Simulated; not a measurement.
# TeIRb, HSE06: a self-consistent calculation at fixed positions

Program: an electronic-structure code (development build), plane waves with its own PAW datasets. The cell is a known structure type with other elements put in, at an estimated volume. It was generated, and needn't be a real material.

## Input

Lengths are in Å, energies in eV and positions fractional. Keys for the starting density, mixing and convergence are left out.

```yaml
crystal:
  lattice:
    - [4.528173, 0.0, 0.0]
    - [-2.264086, 3.921516, 0.0]
    - [0.0, 0.0, 7.121505]
  atoms:
    - { symbol: Te, position: [0.6667, 0.3333, 0.4227] }
    - { symbol: I, position: [0.3333, 0.6667, 0.7214] }
    - { symbol: Rb, position: [0.0, 0.0, 0.0] }
kpoints:
  mp_grid: { grid: [3, 3, 2], shift: [0, 0, 0] }
magnetization:
  spin_polarized: false
scf:
  occupations: { method: fermi_dirac }
hamiltonian:
  pseudopotentials: { kind: paw }
  xc: hse06
basis:
  ecutwfc: 420
```

## Result

The hybrid ran on the mesh above. Its free energy and density were then corrected to a 5×5×3 mesh, by adding the change that a PBE run showed between the two meshes.

- Free energy: -17771.6209 eV per cell, -5923.8736 eV per atom (its zero depends on the PAW datasets)
- Valence electrons: 42
- k-points at the start of the run: 8
- Spin: not polarised

Electrons near each atom are the smooth valence density's integral over a sphere (radii in Å: Te 1.40, I 1.40, Rb 1.40). The spheres may overlap, only waves up to 11 Å⁻¹ are summed, and the values aren't ionic charges.

| Atom | Electrons |
|---|---|
| Te 1 | 13.86 |
| I 2 | 15.13 |
| Rb 3 | 7.50 |

Long-wave Fourier components of the smooth valence density, as its integral over the cell times exp(-iG·r), in electrons:

| h k l | d, Å | Re | Im |
|---|---|---|---|
| 0 0 1 | 7.122 | -7.88 | 8.39 |
| 0 1 0 | 3.921 | -6.32 | 0.81 |
| 1 0 0 | 3.921 | -6.32 | -0.81 |
| 1 -1 0 | 3.921 | -6.33 | 0.81 |
| 0 0 2 | 3.561 | 0.05 | 4.80 |
| 0 1 1 | 3.435 | -3.38 | 3.13 |
| 0 1 -1 | 3.435 | 24.3 | 9.39 |
| 1 0 1 | 3.435 | 24.3 | -9.39 |
| 1 0 -1 | 3.435 | -3.38 | -3.13 |
| 1 -1 1 | 3.435 | -3.37 | 3.12 |
| 1 -1 -1 | 3.435 | 24.3 | 9.38 |
| 0 1 2 | 2.636 | 13.9 | -13.1 |
| 0 1 -2 | 2.636 | -3.17 | -9.43 |
| 1 0 2 | 2.636 | -3.17 | 9.43 |

This state isn't known to be the ground state.
